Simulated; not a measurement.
# TbAs, PBE0: a self-consistent calculation at fixed positions

Program: an electronic-structure code (development build), plane waves with its own PAW datasets. The cell matches entry 1008992 of the Crystallography Open Database, at 1.028 times its volume per atom.

## Input

Lengths are in Å, energies in eV and positions fractional. Keys for the starting density, mixing and convergence are left out.

```yaml
crystal:
  lattice:
    - [0.0, 2.939431, 2.939431]
    - [2.939431, 0.0, 2.939431]
    - [2.939431, 2.939431, 0.0]
  atoms:
    - { symbol: Tb, position: [0.0, 0.0, 0.0] }
    - { symbol: As, position: [0.5, 0.5, 0.5] }
kpoints:
  mp_grid: { grid: [3, 3, 3], shift: [0, 0, 0] }
magnetization:
  spin_polarized: false
scf:
  occupations: { method: fermi_dirac }
hamiltonian:
  pseudopotentials: { kind: paw }
  xc: pbe0
basis:
  ecutwfc: 420
```

## Result

The hybrid ran on the mesh above. Its free energy and density were then corrected to a 5×5×5 mesh, by adding the change that a PBE run showed between the two meshes.

- Free energy: -14797.1610 eV per cell, -7398.5805 eV per atom (its zero depends on the PAW datasets)
- Valence electrons: 34
- Spin: not polarised

Electrons near each atom are the smooth valence density's integral over a sphere (radii in Å: Tb 1.40, As 1.40). The spheres may overlap, only waves up to 11 Å⁻¹ are summed, and the values aren't ionic charges.

| Atom | Electrons |
|---|---|
| Tb 1 | 16.63 |
| As 2 | 14.28 |

Long-wave Fourier components of the smooth valence density, as its integral over the cell times exp(-iG·r), in electrons:

| h k l | d, Å | Re | Im |
|---|---|---|---|
| 0 0 1 | 3.394 | 1.54 | 0.00 |
| 0 1 0 | 3.394 | 1.54 | 0.00 |
| 1 0 0 | 3.394 | 1.54 | 0.00 |
| 1 1 1 | 3.394 | 1.53 | 0.00 |
| 0 1 1 | 2.939 | 21.3 | 0.00 |
| 1 0 1 | 2.939 | 21.3 | 0.00 |
| 1 1 0 | 2.939 | 21.3 | 0.00 |
| 1 2 1 | 2.079 | 15.4 | 0.00 |
| 2 1 1 | 2.079 | 15.4 | 0.00 |
| 0 1 -1 | 2.079 | 15.4 | 0.00 |
| 1 0 -1 | 2.079 | 15.4 | 0.00 |
| 1 1 2 | 2.079 | 15.4 | 0.00 |
| 1 -1 0 | 2.079 | 15.4 | 0.00 |
| 0 1 2 | 1.772 | 0.21 | 0.00 |

A later search on this cell and these settings reached a lower state, so the state above isn't the ground state.
